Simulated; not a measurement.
# La2N2As2O2, PBE with spin-orbit coupling: a self-consistent calculation at fixed positions

Program: an electronic-structure code (development build), plane waves with its own PAW datasets. The cell is a known structure type with other elements put in, at an estimated volume. It was generated, and needn't be a real material.

## Input

Lengths are in Å, energies in eV and positions fractional. Keys for the starting density, mixing and convergence are left out.

```yaml
crystal:
  lattice:
    - [3.929305, 0.0, 0.0]
    - [0.0, 3.929305, 0.0]
    - [0.0, 0.0, 8.511239]
  atoms:
    - { symbol: La, position: [0.25, 0.25, 0.14154] }
    - { symbol: La, position: [0.75, 0.75, 0.85846] }
    - { symbol: "N", position: [0.75, 0.25, 0.5] }
    - { symbol: "N", position: [0.25, 0.75, 0.5] }
    - { symbol: As, position: [0.25, 0.25, 0.6512] }
    - { symbol: As, position: [0.75, 0.75, 0.3488] }
    - { symbol: O, position: [0.75, 0.25, 0.0] }
    - { symbol: O, position: [0.25, 0.75, 0.0] }
kpoints:
  mp_grid: { grid: [5, 5, 2], shift: [0.0, 0.0, 0.0] }
magnetization:
  noncollinear: true
  spin_orbit: true
scf:
  occupations: { method: gaussian, width: 0.2667 }
hamiltonian:
  pseudopotentials: { kind: paw_fr }
  xc: pbe
basis:
  ecutwfc: 420
```

## Result

- Free energy: -24128.1929 eV per cell, -3016.0241 eV per atom (its zero depends on the PAW datasets)
- Energy extrapolated to zero smearing: -24128.1248 eV per cell
- Valence electrons: 74
- k-points at the start of the run: 12
- Spin: spinor wavefunctions, with every site's spin moment under 0.01 μB

Electrons near each atom are the smooth valence density's integral over a sphere (radii in Å: La 1.40, N 1.02, As 1.40, O 0.95). The spheres may overlap, only waves up to 11 Å⁻¹ are summed, and the values aren't ionic charges.

| Atom | Electrons |
|---|---|
| La 1 | 8.41 |
| La 2 | 8.41 |
| N 3 | 4.45 |
| N 4 | 4.45 |
| As 5 | 13.86 |
| As 6 | 13.86 |
| O 7 | 5.77 |
| O 8 | 5.77 |

Long-wave Fourier components of the smooth valence density, as its integral over the cell times exp(-iG·r), in electrons:

| h k l | d, Å | Re | Im |
|---|---|---|---|
| 0 0 1 | 8.511 | -2.41 | 0.00 |
| 0 0 2 | 4.256 | 8.44 | 0.00 |
| 0 1 1 | 3.567 | 9.92 | 0.00 |
| 0 1 -1 | 3.567 | -9.92 | 0.00 |
| 1 0 1 | 3.567 | 9.92 | 0.00 |
| 1 0 -1 | 3.567 | -9.92 | 0.00 |
| 0 1 2 | 2.887 | -25.9 | 0.00 |
| 0 1 -2 | 2.887 | 25.9 | 0.00 |
| 1 0 2 | 2.887 | -25.9 | 0.00 |
| 1 0 -2 | 2.887 | 25.9 | 0.00 |
| 0 0 3 | 2.837 | 14.3 | 0.00 |
| 1 1 0 | 2.778 | -11.1 | 0.00 |
| 1 -1 0 | 2.778 | 11.1 | 0.00 |
| 1 1 1 | 2.641 | 8.93 | 0.00 |

This state isn't known to be the ground state.
